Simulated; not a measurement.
# Fe2S6As2, PBE0: a self-consistent calculation at fixed positions

Program: an electronic-structure code (development build), plane waves with its own PAW datasets. The cell is a known structure type with other elements put in, then strained and with its atoms displaced. It was generated, and needn't be a real material.

## Input

Lengths are in Å, energies in eV and positions fractional. Keys for the starting density, mixing and convergence are left out.

```yaml
crystal:
  lattice:
    - [6.264939, -0.047535, -0.1433]
    - [3.173671, -5.338385, -0.058855]
    - [2.249828, 9.0e-05, -6.737208]
  atoms:
    - { symbol: Fe, position: [0.359361, 0.324328, 0.001811] }
    - { symbol: Fe, position: [0.667306, 0.655654, 0.00322] }
    - { symbol: S, position: [0.752594, 0.993263, 0.766697] }
    - { symbol: S, position: [0.259592, 0.004292, 0.225824] }
    - { symbol: As, position: [0.061809, 0.997792, 0.838903] }
    - { symbol: As, position: [0.938245, 0.995683, 0.172639] }
    - { symbol: S, position: [0.439229, 0.654415, 0.739947] }
    - { symbol: S, position: [0.931748, 0.660923, 0.239261] }
    - { symbol: S, position: [0.596083, 0.330485, 0.225552] }
    - { symbol: S, position: [0.106977, 0.332187, 0.751598] }
kpoints:
  mp_grid: { grid: [2, 2, 2], shift: [0, 0, 0] }
magnetization:
  spin_polarized: false
scf:
  occupations: { method: gaussian, width: 0.0151 }
hamiltonian:
  pseudopotentials: { kind: paw }
  xc: pbe0
basis:
  ecutwfc: 420
```

## Result

The hybrid ran on the mesh above. Its free energy and density were then corrected to a 4×4×3 mesh, by adding the change that a PBE run showed between the two meshes.

- Free energy: -24087.9638 eV per cell, -2408.7964 eV per atom (its zero depends on the PAW datasets)
- Valence electrons: 98
- k-points at the start of the run: 8
- Spin: not polarised

Electrons near each atom are the smooth valence density's integral over a sphere (radii in Å: Fe 1.40, S 1.32, As 1.40). The spheres may overlap, only waves up to 11 Å⁻¹ are summed, and the values aren't ionic charges.

| Atom | Electrons |
|---|---|
| Fe 1 | 15.19 |
| Fe 2 | 15.12 |
| S 3 | 5.34 |
| S 4 | 5.34 |
| As 5 | 14.65 |
| As 6 | 14.95 |
| S 7 | 5.29 |
| S 8 | 5.42 |
| S 9 | 5.52 |
| S 10 | 5.28 |

Long-wave Fourier components of the smooth valence density, as its integral over the cell times exp(-iG·r), in electrons:

| h k l | d, Å | Re | Im |
|---|---|---|---|
| 0 0 1 | 6.684 | 45.0 | -0.80 |
| 0 1 0 | 5.314 | 10.9 | -0.62 |
| 1 1 0 | 5.192 | 10.8 | 1.03 |
| 1 0 0 | 5.121 | 7.07 | 1.23 |
| 1 1 1 | 4.853 | 7.72 | 0.13 |
| 1 0 1 | 4.812 | 4.07 | 0.51 |
| 0 1 -1 | 4.170 | -0.84 | -0.78 |
| 0 1 1 | 4.149 | -0.69 | -1.54 |
| 1 1 -1 | 3.615 | -7.30 | 0.85 |
| 1 0 -1 | 3.584 | -11.1 | 1.91 |
| 0 0 2 | 3.342 | -4.07 | -1.90 |
| 1 1 2 | 3.286 | -13.4 | -0.32 |
| 1 0 2 | 3.279 | -16.7 | 2.57 |
| 2 1 1 | 3.115 | 41.2 | -2.90 |

This state isn't known to be the ground state.
